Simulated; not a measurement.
# CdCl2, B3LYP: a self-consistent calculation at fixed positions

Program: an electronic-structure code (development build), plane waves with its own PAW datasets. The cell is strained, with displaced atoms. It was generated, and needn't be a real material.

## Input

Lengths are in Å, energies in eV and positions fractional. Keys for the starting density, mixing and convergence are left out.

```yaml
crystal:
  lattice:
    - [3.835559, -0.028497, -0.120757]
    - [-1.942458, 3.390742, 0.062667]
    - [-2.108553, 1.14374, 6.135789]
  atoms:
    - { symbol: Cd, position: [0.98297, 0.037128, 0.022305] }
    - { symbol: Cl, position: [0.265225, 0.773283, 0.766228] }
    - { symbol: Cl, position: [0.744737, 0.229947, 0.25336] }
kpoints:
  mp_grid: { grid: [3, 3, 2], shift: [0, 0, 0] }
magnetization:
  spin_polarized: false
scf:
  occupations: { method: fermi_dirac, width: 0.0108 }
hamiltonian:
  pseudopotentials: { kind: paw }
  xc: b3lyp
basis:
  ecutwfc: 420
```

## Result

The hybrid ran on the mesh above. Its free energy and density were then corrected to a 6×5×3 mesh, by adding the change that a BLYP run showed between the two meshes.

- Free energy: -10441.5041 eV per cell, -3480.5014 eV per atom (its zero depends on the PAW datasets)
- Valence electrons: 34
- k-points at the start of the run: 10
- Spin: not polarised

Electrons near each atom are the smooth valence density's integral over a sphere (radii in Å: Cd 1.40, Cl 1.28). The spheres may overlap, only waves up to 11 Å⁻¹ are summed, and the values aren't ionic charges.

| Atom | Electrons |
|---|---|
| Cd 1 | 18.58 |
| Cl 2 | 6.21 |
| Cl 3 | 6.24 |

Long-wave Fourier components of the smooth valence density, as its integral over the cell times exp(-iG·r), in electrons:

| h k l | d, Å | Re | Im |
|---|---|---|---|
| 0 0 1 | 6.066 | 18.0 | -2.46 |
| 1 -1 -1 | 3.329 | 11.7 | 6.56 |
| 0 1 0 | 3.319 | 14.9 | -3.30 |
| 1 0 0 | 3.227 | 13.4 | 1.51 |
| 0 1 1 | 3.166 | 5.49 | -4.55 |
| 1 0 -1 | 3.165 | 5.87 | 3.18 |
| 1 -1 0 | 3.092 | 5.57 | 4.76 |
| 0 0 2 | 3.033 | 5.99 | -2.89 |
| 1 -1 -2 | 2.772 | 16.5 | 8.04 |
| 0 1 -1 | 2.710 | 18.5 | -0.86 |
| 1 0 1 | 2.612 | 17.7 | -0.93 |
| 1 0 -2 | 2.516 | 10.7 | 4.45 |
| 0 1 2 | 2.476 | 8.93 | -5.57 |
| 1 -1 1 | 2.402 | 11.1 | 2.26 |

This state isn't known to be the ground state.
